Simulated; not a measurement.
# Sb2Zr2Te2, PBE with spin-orbit coupling: a self-consistent calculation at fixed positions

Program: an electronic-structure code (development build), plane waves with its own PAW datasets. The cell is a known structure type with other elements put in, at an estimated volume. It was generated, and needn't be a real material.

## Input

Lengths are in Å, energies in eV and positions fractional. Keys for the starting density, mixing and convergence are left out.

```yaml
crystal:
  lattice:
    - [3.875297, 0.0, 0.0]
    - [0.0, 3.875297, 0.0]
    - [0.0, 0.0, 10.040065]
  atoms:
    - { symbol: Sb, position: [0.0, 0.0, 0.0] }
    - { symbol: Sb, position: [0.5, 0.5, 0.0] }
    - { symbol: Zr, position: [0.0, 0.5, 0.23] }
    - { symbol: Zr, position: [0.5, 0.0, 0.77] }
    - { symbol: Te, position: [0.0, 0.5, 0.64] }
    - { symbol: Te, position: [0.5, 0.0, 0.36] }
kpoints:
  mp_grid: { grid: [5, 5, 2], shift: [0.5, 0.5, 0.0] }
magnetization:
  noncollinear: true
  spin_orbit: true
scf:
  occupations: { method: fermi_dirac }
hamiltonian:
  pseudopotentials: { kind: paw_fr }
  xc: pbe
basis:
  ecutwfc: 420
```

## Result

- Free energy: -35311.2167 eV per cell, -5885.2028 eV per atom (its zero depends on the PAW datasets)
- Energy extrapolated to zero smearing: -35311.1602 eV per cell
- Valence electrons: 86
- k-points at the start of the run: 12
- Spin: spinor wavefunctions, with every site's spin moment under 0.01 μB

Electrons near each atom are the smooth valence density's integral over a sphere (radii in Å: Sb 1.40, Zr 1.40, Te 1.40). The spheres may overlap, only waves up to 11 Å⁻¹ are summed, and the values aren't ionic charges.

| Atom | Electrons |
|---|---|
| Sb 1 | 13.50 |
| Sb 2 | 13.50 |
| Zr 3 | 9.98 |
| Zr 4 | 9.98 |
| Te 5 | 14.16 |
| Te 6 | 14.16 |

Long-wave Fourier components of the smooth valence density, as its integral over the cell times exp(-iG·r), in electrons:

| h k l | d, Å | Re | Im |
|---|---|---|---|
| 0 0 1 | 10.040 | 11.8 | 0.00 |
| 0 0 2 | 5.020 | 1.89 | 0.00 |
| 0 1 1 | 3.615 | 0.00 | -2.65 |
| 0 1 -1 | 3.615 | 0.00 | 2.65 |
| 1 0 1 | 3.615 | 0.00 | 2.65 |
| 1 0 -1 | 3.615 | 0.00 | -2.65 |
| 0 0 3 | 3.347 | 32.3 | 0.00 |
| 0 1 2 | 3.068 | 0.00 | 22.0 |
| 0 1 -2 | 3.068 | 0.00 | -22.0 |
| 1 0 2 | 3.068 | 0.00 | -22.0 |
| 1 0 -2 | 3.068 | 0.00 | 22.0 |
| 1 1 0 | 2.740 | -11.2 | 0.00 |
| 1 -1 0 | 2.740 | -11.2 | 0.00 |
| 1 1 1 | 2.644 | 25.2 | 0.00 |

This state isn't known to be the ground state.
